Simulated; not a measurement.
# HfIr, PBE: a self-consistent calculation at fixed positions

Program: an electronic-structure code (development build), plane waves with its own PAW datasets. The cell is a known structure type with other elements put in, then strained and with its atoms displaced. It was generated, and needn't be a real material.

## Input

Lengths are in Å, energies in eV and positions fractional. Keys for the starting density, mixing and convergence are left out.

```yaml
crystal:
  lattice:
    - [3.224596, -0.013085, -0.064196]
    - [-0.013085, 3.316637, 0.081904]
    - [-0.064196, 0.081904, 3.445279]
  atoms:
    - { symbol: Hf, position: [0.549012, 0.525084, 0.569123] }
    - { symbol: Ir, position: [0.930257, 0.988395, 0.956479] }
kpoints:
  mp_grid: { grid: [6, 5, 5], shift: [0.5, 0.0, 0.0] }
magnetization:
  spin_polarized: false
scf:
  occupations: { method: fermi_dirac }
  lower_state_search: "off"
hamiltonian:
  pseudopotentials: { kind: paw }
  xc: pbe
basis:
  ecutwfc: 420
```

## Result

- Free energy: -27657.5095 eV per cell, -13828.7548 eV per atom (its zero depends on the PAW datasets)
- Energy extrapolated to zero smearing: -27657.4779 eV per cell
- Valence electrons: 43
- k-points at the start of the run: 75
- Spin: not polarised

Electrons near each atom are the smooth valence density's integral over a sphere (radii in Å: Hf 1.40, Ir 1.40). The spheres may overlap, only waves up to 11 Å⁻¹ are summed, and the values aren't ionic charges.

| Atom | Electrons |
|---|---|
| Hf 1 | 24.32 |
| Ir 2 | 16.22 |

Long-wave Fourier components of the smooth valence density, as its integral over the cell times exp(-iG·r), in electrons:

| h k l | d, Å | Re | Im |
|---|---|---|---|
| 0 0 1 | 3.440 | -6.29 | 11.1 |
| 0 1 0 | 3.314 | -7.34 | 3.72 |
| 1 0 0 | 3.223 | -7.67 | 10.2 |
| 0 1 1 | 2.446 | 19.6 | -5.62 |
| 1 0 -1 | 2.398 | 22.1 | 3.10 |
| 0 1 -1 | 2.331 | 20.8 | 2.42 |
| 1 -1 0 | 2.318 | 20.8 | 0.49 |
| 1 0 1 | 2.308 | 15.8 | -4.78 |
| 1 1 0 | 2.303 | 18.8 | -2.78 |
| 1 -1 -1 | 1.979 | -6.06 | -2.85 |
| 1 1 1 | 1.919 | -3.58 | 12.7 |
| 1 1 -1 | 1.908 | -6.51 | 1.56 |
| 1 -1 1 | 1.870 | -5.42 | 9.06 |
| 0 0 2 | 1.720 | 9.88 | -5.40 |

This state isn't known to be the ground state.
